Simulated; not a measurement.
# SnTiPt, HSE06: a self-consistent calculation at fixed positions

Program: an electronic-structure code (development build), plane waves with its own PAW datasets. The cell matches entry 1522660 of the Crystallography Open Database, at 1.048 times its volume per atom.

## Input

Lengths are in Å, energies in eV and positions fractional. Keys for the starting density, mixing and convergence are left out.

```yaml
crystal:
  lattice:
    - [0.0, 3.128969, 3.128969]
    - [3.128969, 0.0, 3.128969]
    - [3.128969, 3.128969, 0.0]
  atoms:
    - { symbol: Sn, position: [0.5, 0.5, 0.5] }
    - { symbol: Ti, position: [0.0, 0.0, 0.0], spin: 1.0 }
    - { symbol: Pt, position: [0.25, 0.25, 0.25] }
kpoints:
  mp_grid: { grid: [3, 3, 3], shift: [0, 0, 0] }
magnetization:
  spin_polarized: true
scf:
  occupations: { method: fermi_dirac }
hamiltonian:
  pseudopotentials: { kind: paw }
  xc: hse06
basis:
  ecutwfc: 420
```

## Result

The hybrid ran on the mesh above. Its free energy and density were then corrected to a 5×5×5 mesh, by adding the change that a PBE run showed between the two meshes.

- Free energy: -21055.3886 eV per cell, -7018.4629 eV per atom (its zero depends on the PAW datasets)
- Valence electrons: 44
- k-points at the start of the run: 4
- Spin: collinear, with every site's spin moment under 0.01 μB

Electrons near each atom are the smooth valence density's integral over a sphere (radii in Å: Sn 1.40, Ti 1.40, Pt 1.40). The spheres may overlap, only waves up to 11 Å⁻¹ are summed, and the values aren't ionic charges.

| Atom | Electrons |
|---|---|
| Sn 1 | 12.40 |
| Ti 2 | 10.68 |
| Pt 3 | 17.26 |

Long-wave Fourier components of the smooth valence density, as the integral over the cell of the density times exp(-iG·r), in electrons:

| h k l | d, Å | Re | Im |
|---|---|---|---|
| 0 0 1 | 3.613 | -1.21 | -12.6 |
| 0 1 0 | 3.613 | -1.21 | -12.6 |
| 1 0 0 | 3.613 | -1.21 | -12.6 |
| 1 1 1 | 3.613 | -1.21 | 12.6 |
| 0 1 1 | 3.129 | 4.55 | 0.00 |
| 1 0 1 | 3.129 | 4.55 | 0.00 |
| 1 1 0 | 3.129 | 4.55 | 0.00 |
| 0 1 -1 | 2.212 | 18.7 | 0.00 |
| 1 0 -1 | 2.212 | 18.7 | 0.00 |
| 1 1 2 | 2.212 | 18.7 | 0.00 |
| 1 2 1 | 2.212 | 18.7 | 0.00 |
| 1 -1 0 | 2.212 | 18.7 | 0.00 |
| 2 1 1 | 2.212 | 18.7 | 0.00 |
| 0 1 2 | 1.887 | -0.40 | 5.54 |

This state isn't known to be the ground state.
